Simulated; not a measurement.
# NbS2Na, a composed functional: a self-consistent calculation at fixed positions

Program: an electronic-structure code (development build), plane waves with its own PAW datasets. The cell is a known structure type with other elements put in, at an estimated volume. It was generated, and needn't be a real material.

## Input

Lengths are in Å, energies in eV and positions fractional. Keys for the starting density, mixing and convergence are left out.

```yaml
crystal:
  lattice:
    - [1.7105, 2.962672, 0.0]
    - [-1.7105, 2.962672, 0.0]
    - [0.0, -1.975111, 7.163723]
  atoms:
    - { symbol: Nb, position: [0.0, 0.0, 0.0] }
    - { symbol: S, position: [0.61, 0.61, 0.83] }
    - { symbol: Na, position: [0.83, 0.83, 0.49] }
    - { symbol: S, position: [0.4, 0.4, 0.2] }
kpoints:
  mp_grid: { grid: [6, 6, 3], shift: [0.0, 0.0, 0.5] }
magnetization:
  spin_polarized: false
scf:
  occupations: { method: fermi_dirac }
  lower_state_search: "off"
hamiltonian:
  pseudopotentials: { kind: paw }
  xc:
    exchange: { pbe: { weight: 1.0, kappa: 0.781, mu: 0.1736 } }
    correlation: pbesol
basis:
  ecutwfc: 420
```

## Result

- Free energy: -7806.2997 eV per cell, -1951.5749 eV per atom (its zero depends on the PAW datasets)
- Energy extrapolated to zero smearing: -7806.2767 eV per cell
- Valence electrons: 34
- k-points at the start of the run: 34
- Spin: not polarised

Electrons near each atom are the smooth valence density's integral over a sphere (radii in Å: Nb 1.40, S 1.32, Na 1.40). The spheres may overlap, only waves up to 11 Å⁻¹ are summed, and the values aren't ionic charges.

| Atom | Electrons |
|---|---|
| Nb 1 | 11.84 |
| S 2 | 5.78 |
| Na 3 | 8.27 |
| S 4 | 5.61 |

Long-wave Fourier components of the smooth valence density, as the integral over the cell of the density times exp(-iG·r), in electrons:

| h k l | d, Å | Re | Im |
|---|---|---|---|
| 0 0 1 | 7.164 | 7.25 | -0.92 |
| 0 0 2 | 3.582 | 10.3 | 1.81 |
| 0 1 0 | 2.935 | 5.75 | 5.94 |
| 1 0 0 | 2.935 | 5.75 | 5.94 |
| 1 1 -1 | 2.935 | 5.75 | -5.94 |
| 0 1 -1 | 2.856 | 4.21 | -5.45 |
| 1 1 0 | 2.856 | 4.21 | 5.45 |
| 1 0 -1 | 2.856 | 4.21 | -5.45 |
| 0 1 1 | 2.594 | -0.39 | -5.21 |
| 1 1 -2 | 2.594 | -0.39 | 5.21 |
| 1 0 1 | 2.594 | -0.39 | -5.21 |
| 0 1 -2 | 2.439 | 12.0 | 5.43 |
| 1 1 1 | 2.439 | 12.0 | -5.43 |
| 1 0 -2 | 2.439 | 12.0 | 5.43 |

This state isn't known to be the ground state.
